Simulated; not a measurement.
# Pt4Tm2, r2SCAN: a self-consistent calculation at fixed positions

Program: an electronic-structure code (development build), plane waves with its own PAW datasets. The cell is a known structure type with other elements put in, at an estimated volume. It was generated, and needn't be a real material.

## Input

Lengths are in Å, energies in eV and positions fractional. Keys for the starting density, mixing and convergence are left out.

```yaml
crystal:
  lattice:
    - [0.0, 3.816792, 3.816792]
    - [3.816792, 0.0, 3.816792]
    - [3.816792, 3.816792, 0.0]
  atoms:
    - { symbol: Pt, position: [0.625, 0.625, 0.625] }
    - { symbol: Pt, position: [0.125, 0.625, 0.625] }
    - { symbol: Pt, position: [0.625, 0.625, 0.125] }
    - { symbol: Pt, position: [0.625, 0.125, 0.625] }
    - { symbol: Tm, position: [0.0, 0.0, 0.0] }
    - { symbol: Tm, position: [0.25, 0.25, 0.25] }
kpoints:
  mp_grid: { grid: [4, 4, 4], shift: [0.0, 0.0, 0.0] }
magnetization:
  spin_polarized: false
scf:
  occupations: { method: gaussian, width: 0.1248 }
  lower_state_search: standard
hamiltonian:
  pseudopotentials: { kind: paw }
  xc: r2scan
basis:
  ecutwfc: 500
```

## Result

- Free energy: -75997.7931 eV per cell, -12666.2989 eV per atom (its zero depends on the PAW datasets)
- Energy extrapolated to zero smearing: -75997.6619 eV per cell
- Valence electrons: 118
- k-points at the start of the run: 36 (the crystal's symmetry wasn't imposed)
- Spin: not polarised

Electrons near each atom are the smooth valence density's integral over a sphere (radii in Å: Pt 1.40, Tm 1.40). The spheres may overlap, only waves up to 11 Å⁻¹ are summed, and the values aren't ionic charges.

| Atom | Electrons |
|---|---|
| Pt 1 | 17.21 |
| Pt 2 | 17.21 |
| Pt 3 | 17.21 |
| Pt 4 | 17.21 |
| Tm 5 | 20.86 |
| Tm 6 | 20.86 |

Long-wave Fourier components of the smooth valence density, as its integral over the cell times exp(-iG·r), in electrons:

| h k l | d, Å | Re | Im |
|---|---|---|---|
| 0 0 1 | 4.407 | -1.22 | 1.22 |
| 0 1 0 | 4.407 | -1.22 | 1.22 |
| 1 0 0 | 4.407 | -1.22 | 1.22 |
| 1 1 1 | 4.407 | -1.22 | -1.22 |
| 0 1 -1 | 2.699 | 29.5 | 0.00 |
| 1 0 -1 | 2.699 | 29.5 | 0.00 |
| 1 1 2 | 2.699 | 29.5 | 0.00 |
| 1 2 1 | 2.699 | 29.5 | 0.00 |
| 1 -1 0 | 2.699 | 29.5 | 0.00 |
| 2 1 1 | 2.699 | 29.5 | 0.00 |
| 0 1 2 | 2.302 | 24.5 | 24.5 |
| 0 2 1 | 2.302 | 24.5 | 24.5 |
| 1 0 2 | 2.302 | 24.5 | 24.5 |
| 1 1 -1 | 2.302 | 24.5 | -24.5 |

This state isn't known to be the ground state.
